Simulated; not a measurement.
# Ga2SiMn3Dy3, PBE: a self-consistent calculation at fixed positions

Program: an electronic-structure code (development build), plane waves with its own PAW datasets. The cell is strained, with displaced atoms. It was generated, and needn't be a real material.

## Input

Lengths are in Å, energies in eV and positions fractional. Keys for the starting density, mixing and convergence are left out.

```yaml
crystal:
  lattice:
    - [6.897624, 0.007848, -0.014071]
    - [-3.442015, 6.168315, -0.08404]
    - [-0.00859, -0.064203, 4.300053]
  atoms:
    - { symbol: Ga, position: [0.329931, 0.636538, 0.986245] }
    - { symbol: Ga, position: [0.667998, 0.341786, 0.986207] }
    - { symbol: Si, position: [0.00778, 0.040441, 0.529699] }
    - { symbol: Mn, position: [0.222948, 0.010245, 0.020861] }
    - { symbol: Mn, position: [0.722042, 0.711844, 0.970516] }
    - { symbol: Mn, position: [0.017557, 0.24237, 0.063247] }
    - { symbol: Dy, position: [0.546224, 0.011824, 0.538981] }
    - { symbol: Dy, position: [0.425459, 0.437579, 0.457166] }
    - { symbol: Dy, position: [0.03013, 0.574532, 0.461018] }
kpoints:
  mp_grid: { grid: [3, 3, 4], shift: [0.0, 0.0, 0.0] }
magnetization:
  spin_polarized: false
scf:
  occupations: { method: fermi_dirac }
  lower_state_search: "off"
hamiltonian:
  pseudopotentials: { kind: paw }
  xc: pbe
basis:
  ecutwfc: 420
```

## Result

- Free energy: -51702.4561 eV per cell, -5744.7173 eV per atom (its zero depends on the PAW datasets)
- Energy extrapolated to zero smearing: -51701.2367 eV per cell
- Valence electrons: 135
- k-points at the start of the run: 19
- Spin: not polarised

Electrons near each atom are the smooth valence density's integral over a sphere (radii in Å: Ga 1.40, Si 1.40, Mn 1.40, Dy 1.40). The spheres may overlap, only waves up to 11 Å⁻¹ are summed, and the values aren't ionic charges.

| Atom | Electrons |
|---|---|
| Ga 1 | 12.30 |
| Ga 2 | 12.20 |
| Si 3 | 3.20 |
| Mn 4 | 14.22 |
| Mn 5 | 14.25 |
| Mn 6 | 14.39 |
| Dy 7 | 17.90 |
| Dy 8 | 18.02 |
| Dy 9 | 17.94 |

Long-wave Fourier components of the smooth valence density, as its integral over the cell times exp(-iG·r), in electrons:

| h k l | d, Å | Re | Im |
|---|---|---|---|
| 0 1 0 | 6.170 | -14.6 | -3.09 |
| 1 0 0 | 6.026 | -10.2 | -7.93 |
| 1 -1 0 | 6.015 | -4.12 | 0.81 |
| 0 0 1 | 4.299 | 10.0 | -6.05 |
| 0 1 -1 | 3.577 | 13.0 | -7.78 |
| 1 1 0 | 3.536 | -3.98 | -2.13 |
| 1 0 -1 | 3.530 | 18.3 | 12.4 |
| 1 -2 0 | 3.530 | -7.70 | -5.30 |
| 1 -1 1 | 3.516 | 20.4 | -4.50 |
| 1 -1 -1 | 3.479 | 17.1 | 1.75 |
| 0 1 1 | 3.479 | 0.75 | 6.20 |
| 1 0 1 | 3.470 | 3.59 | -5.30 |
| 2 -1 0 | 3.449 | -1.25 | 1.62 |
| 0 2 0 | 3.085 | 16.1 | -11.8 |

This state isn't known to be the ground state.
